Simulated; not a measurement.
# ITmBi6, r2SCAN: a self-consistent calculation at fixed positions

Program: an electronic-structure code (development build), plane waves with its own PAW datasets. The cell is a known structure type with other elements put in, then strained and with its atoms displaced. It was generated, and needn't be a real material.

## Input

Lengths are in Å, energies in eV and positions fractional. Keys for the starting density, mixing and convergence are left out.

```yaml
crystal:
  lattice:
    - [4.623622, -0.043545, 0.014942]
    - [-0.043545, 4.529561, -0.039433]
    - [0.036763, -0.097018, 11.375495]
  atoms:
    - { symbol: I, position: [0.994434, 0.002817, 0.497462] }
    - { symbol: Tm, position: [0.993029, 0.000492, 0.998144] }
    - { symbol: Bi, position: [0.492553, 0.005678, 0.867699] }
    - { symbol: Bi, position: [0.002098, 0.502083, 0.864995] }
    - { symbol: Bi, position: [0.487957, 0.993189, 0.136328] }
    - { symbol: Bi, position: [0.01021, 0.508681, 0.132119] }
    - { symbol: Bi, position: [0.486138, 0.507378, 0.744677] }
    - { symbol: Bi, position: [0.499169, 0.506269, 0.253642] }
kpoints:
  mp_grid: { grid: [4, 4, 2], shift: [0.0, 0.0, 0.5] }
magnetization:
  spin_polarized: false
scf:
  occupations: { method: fermi_dirac }
  lower_state_search: standard
hamiltonian:
  pseudopotentials: { kind: paw }
  xc: r2scan
basis:
  ecutwfc: 500
```

## Result

- Free energy: -94905.1421 eV per cell, -11863.1428 eV per atom (its zero depends on the PAW datasets)
- Energy extrapolated to zero smearing: -94905.0143 eV per cell
- Valence electrons: 130
- k-points at the start of the run: 16
- Spin: not polarised

Electrons near each atom are the smooth valence density's integral over a sphere (radii in Å: I 1.40, Tm 1.40, Bi 1.40). The spheres may overlap, only waves up to 11 Å⁻¹ are summed, and the values aren't ionic charges.

| Atom | Electrons |
|---|---|
| I 1 | 15.02 |
| Tm 2 | 21.70 |
| Bi 3 | 13.37 |
| Bi 4 | 13.37 |
| Bi 5 | 13.37 |
| Bi 6 | 13.36 |
| Bi 7 | 13.18 |
| Bi 8 | 13.20 |

Long-wave Fourier components of the smooth valence density, as its integral over the cell times exp(-iG·r), in electrons:

| h k l | d, Å | Re | Im |
|---|---|---|---|
| 0 0 1 | 11.374 | 42.8 | -0.07 |
| 0 0 2 | 5.687 | 5.24 | 0.71 |
| 1 0 0 | 4.623 | 10.7 | -1.93 |
| 0 1 0 | 4.529 | 10.6 | 1.46 |
| 1 0 1 | 4.292 | 6.72 | -0.67 |
| 1 0 -1 | 4.273 | 6.28 | -1.39 |
| 0 1 -1 | 4.232 | 5.49 | 0.96 |
| 0 1 1 | 4.183 | 7.21 | 0.38 |
| 0 0 3 | 3.791 | -24.8 | 0.25 |
| 1 0 2 | 3.598 | 47.1 | 3.11 |
| 1 0 -2 | 3.576 | 48.5 | 1.34 |
| 0 1 -2 | 3.572 | 46.2 | -2.19 |
| 0 1 2 | 3.513 | 48.0 | -0.08 |
| 1 -1 0 | 3.266 | 9.97 | 1.95 |

This state isn't known to be the ground state.
